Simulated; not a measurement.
# Zr, r2SCAN: a self-consistent calculation at fixed positions

Program: an electronic-structure code (development build), plane waves with its own PAW datasets. The system is an isolated atom, molecule or cluster in a periodic box.

## Input

Lengths are in Å, energies in eV and positions fractional. Keys for the starting density, mixing and convergence are left out.

```yaml
crystal:
  lattice:
    - [7.375089, 0.0, 0.0]
    - [0.0, 7.375089, 0.0]
    - [0.0, 0.0, 7.375089]
  atoms:
    - { symbol: Zr, position: [0.5, 0.5, 0.5], spin: 2.0 }
kpoints:
  mp_grid: { grid: [1, 1, 1], shift: [0.0, 0.0, 0.0] }
magnetization:
  spin_polarized: true
scf:
  occupations: { method: gaussian, width: 0.101 }
hamiltonian:
  pseudopotentials: { kind: paw }
  xc: r2scan
basis:
  ecutwfc: 500
```

## Result

- Free energy: -4189.5990 eV per cell, -4189.5990 eV per atom (its zero depends on the PAW datasets)
- Energy extrapolated to zero smearing: -4189.5990 eV per cell
- Valence electrons: 12
- k-points at the start of the run: 1 (the crystal's symmetry wasn't imposed)
- Spin: collinear
- Total spin moment of the cell: about 4.0 μB

Electrons near each atom are the smooth valence density's integral over a sphere (radii in Å: Zr 1.40). The spheres may overlap, only waves up to 11 Å⁻¹ are summed, and the values aren't ionic charges. The spin moments are the program's own, from other spheres that don't overlap.

| Atom | Electrons | Spin moment, μB |
|---|---|---|
| Zr 1 | 9.98 | 3.86 |

Long-wave Fourier components of the smooth valence density, as its integral over the cell times exp(-iG·r), in electrons:

| h k l | d, Å | Re | Im |
|---|---|---|---|
| 0 0 1 | 7.375 | -10.3 | 0.00 |
| 0 1 0 | 7.375 | -10.3 | 0.00 |
| 1 0 0 | 7.375 | -10.3 | 0.00 |
| 0 1 1 | 5.215 | 9.12 | 0.00 |
| 0 1 -1 | 5.215 | 9.08 | 0.00 |
| 1 0 1 | 5.215 | 9.12 | 0.00 |
| 1 0 -1 | 5.215 | 9.08 | 0.00 |
| 1 1 0 | 5.215 | 9.08 | 0.00 |
| 1 -1 0 | 5.215 | 9.12 | 0.00 |
| 1 1 1 | 4.258 | -8.08 | 0.00 |
| 1 1 -1 | 4.258 | -8.16 | 0.00 |
| 1 -1 1 | 4.258 | -8.08 | 0.00 |
| 1 -1 -1 | 4.258 | -8.08 | 0.00 |
| 0 0 2 | 3.688 | 7.44 | 0.00 |

This state isn't known to be the ground state.
